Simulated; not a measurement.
# Co3SPd2, LDA: a self-consistent calculation at fixed positions

Program: an electronic-structure code (development build), plane waves with its own PAW datasets. The cell is a crystal's, with a point defect. It was generated, and needn't be a real material.

## Input

Lengths are in Å, energies in eV and positions fractional. Keys for the starting density, mixing and convergence are left out.

```yaml
crystal:
  lattice:
    - [2.45113, 4.332989, 0.000129]
    - [-2.498773, 4.360496, 0.016091]
    - [0.002844, -2.890177, 4.061728]
  atoms:
    - { symbol: Co, position: [0.9705, 0.997966, 0.502628] }
    - { symbol: Co, position: [0.480711, 0.061757, 0.513435] }
    - { symbol: Co, position: [0.99161, 0.474908, 0.470754] }
    - { symbol: S, position: [0.718398, 0.74486, 0.154784] }
    - { symbol: Pd, position: [0.522237, 0.446972, 0.480426] }
    - { symbol: Pd, position: [0.996179, 0.067444, 0.032802] }
kpoints:
  mp_grid: { grid: [5, 5, 5], shift: [0.5, 0.0, 0.5] }
magnetization:
  spin_polarized: false
scf:
  occupations: { method: gaussian, width: 0.1185 }
  lower_state_search: "off"
hamiltonian:
  pseudopotentials: { kind: paw }
  xc: lda
basis:
  ecutwfc: 420
```

## Result

- Free energy: -29742.2552 eV per cell, -4957.0425 eV per atom (its zero depends on the PAW datasets)
- Energy extrapolated to zero smearing: -29742.2202 eV per cell
- Valence electrons: 93
- k-points at the start of the run: 63
- Spin: not polarised

Electrons near each atom are the smooth valence density's integral over a sphere (radii in Å: Co 1.39, S 1.32, Pd 1.40). The spheres may overlap, only waves up to 11 Å⁻¹ are summed, and the values aren't ionic charges.

| Atom | Electrons |
|---|---|
| Co 1 | 17.75 |
| Co 2 | 17.48 |
| Co 3 | 17.55 |
| S 4 | 6.08 |
| Pd 5 | 17.63 |
| Pd 6 | 17.59 |

Long-wave Fourier components of the smooth valence density, as its integral over the cell times exp(-iG·r), in electrons:

| h k l | d, Å | Re | Im |
|---|---|---|---|
| 1 1 -1 | 4.090 | 12.8 | -12.5 |
| 0 1 0 | 4.083 | 12.8 | -14.1 |
| 0 0 1 | 4.067 | -40.6 | -8.91 |
| 1 0 0 | 4.035 | 13.5 | 7.58 |
| 1 1 0 | 3.546 | 8.63 | 0.19 |
| 0 1 -1 | 3.514 | 9.74 | 4.94 |
| 1 0 -1 | 3.510 | 8.78 | 2.62 |
| 1 2 -1 | 2.513 | 6.06 | -13.2 |
| 0 1 1 | 2.501 | 7.31 | 8.43 |
| 1 1 -2 | 2.493 | 9.12 | 3.91 |
| 2 1 -1 | 2.489 | 10.7 | -5.49 |
| 1 0 1 | 2.480 | 9.64 | -5.08 |
| 1 -1 0 | 2.475 | 9.11 | -2.31 |
| 1 2 0 | 2.144 | 10.0 | 0.86 |

This state isn't known to be the ground state.
